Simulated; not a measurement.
# Fe4As4, r2SCAN: a self-consistent calculation at fixed positions

Program: an electronic-structure code (development build), plane waves with its own PAW datasets. The cell matches entry 1011285 of the Crystallography Open Database, at 0.989 times its volume per atom.

## Input

Lengths are in Å, energies in eV and positions fractional. Keys for the starting density, mixing and convergence are left out.

```yaml
crystal:
  lattice:
    - [5.994674, 0.0, 0.0]
    - [0.0, 5.408759, 0.0]
    - [0.0, 0.0, 3.354068]
  atoms:
    - { symbol: Fe, position: [0.19, 0.01, 0.25] }
    - { symbol: Fe, position: [0.81, 0.99, 0.75] }
    - { symbol: Fe, position: [0.69, 0.49, 0.75] }
    - { symbol: Fe, position: [0.31, 0.51, 0.25] }
    - { symbol: As, position: [0.58, 0.2, 0.25] }
    - { symbol: As, position: [0.42, 0.8, 0.75] }
    - { symbol: As, position: [0.08, 0.3, 0.75] }
    - { symbol: As, position: [0.92, 0.7, 0.25] }
kpoints:
  mp_grid: { grid: [3, 4, 5], shift: [0.0, 0.0, 0.0] }
magnetization:
  spin_polarized: false
scf:
  occupations: { method: fermi_dirac }
  lower_state_search: "off"
hamiltonian:
  pseudopotentials: { kind: paw }
  xc: r2scan
basis:
  ecutwfc: 500
```

## Result

- Free energy: -37401.2305 eV per cell, -4675.1538 eV per atom (its zero depends on the PAW datasets)
- Energy extrapolated to zero smearing: -37401.0667 eV per cell
- Valence electrons: 124
- k-points at the start of the run: 18
- Spin: not polarised

Electrons near each atom are the smooth valence density's integral over a sphere (radii in Å: Fe 1.40, As 1.40). The spheres may overlap, only waves up to 11 Å⁻¹ are summed, and the values aren't ionic charges.

| Atom | Electrons |
|---|---|
| Fe 1 | 16.14 |
| Fe 2 | 16.14 |
| Fe 3 | 16.14 |
| Fe 4 | 16.14 |
| As 5 | 14.44 |
| As 6 | 14.44 |
| As 7 | 14.44 |
| As 8 | 14.44 |

Long-wave Fourier components of the smooth valence density, as its integral over the cell times exp(-iG·r), in electrons:

| h k l | d, Å | Re | Im |
|---|---|---|---|
| 1 1 0 | 4.016 | 6.64 | 0.00 |
| 1 -1 0 | 4.016 | 6.64 | 0.00 |
| 2 0 0 | 2.997 | -12.0 | 0.00 |
| 1 0 1 | 2.927 | -23.1 | 0.00 |
| 1 0 -1 | 2.927 | 23.1 | 0.00 |
| 0 2 0 | 2.704 | 12.5 | 0.00 |
| 2 1 0 | 2.622 | -31.1 | 0.00 |
| 2 -1 0 | 2.622 | 31.1 | 0.00 |
| 1 1 1 | 2.574 | 29.0 | 0.00 |
| 1 1 -1 | 2.574 | -29.0 | 0.00 |
| 1 -1 1 | 2.574 | -29.0 | 0.00 |
| 1 -1 -1 | 2.574 | 29.0 | 0.00 |
| 1 2 0 | 2.465 | 5.14 | 0.00 |
| 1 -2 0 | 2.465 | -5.14 | 0.00 |

This state isn't known to be the ground state.
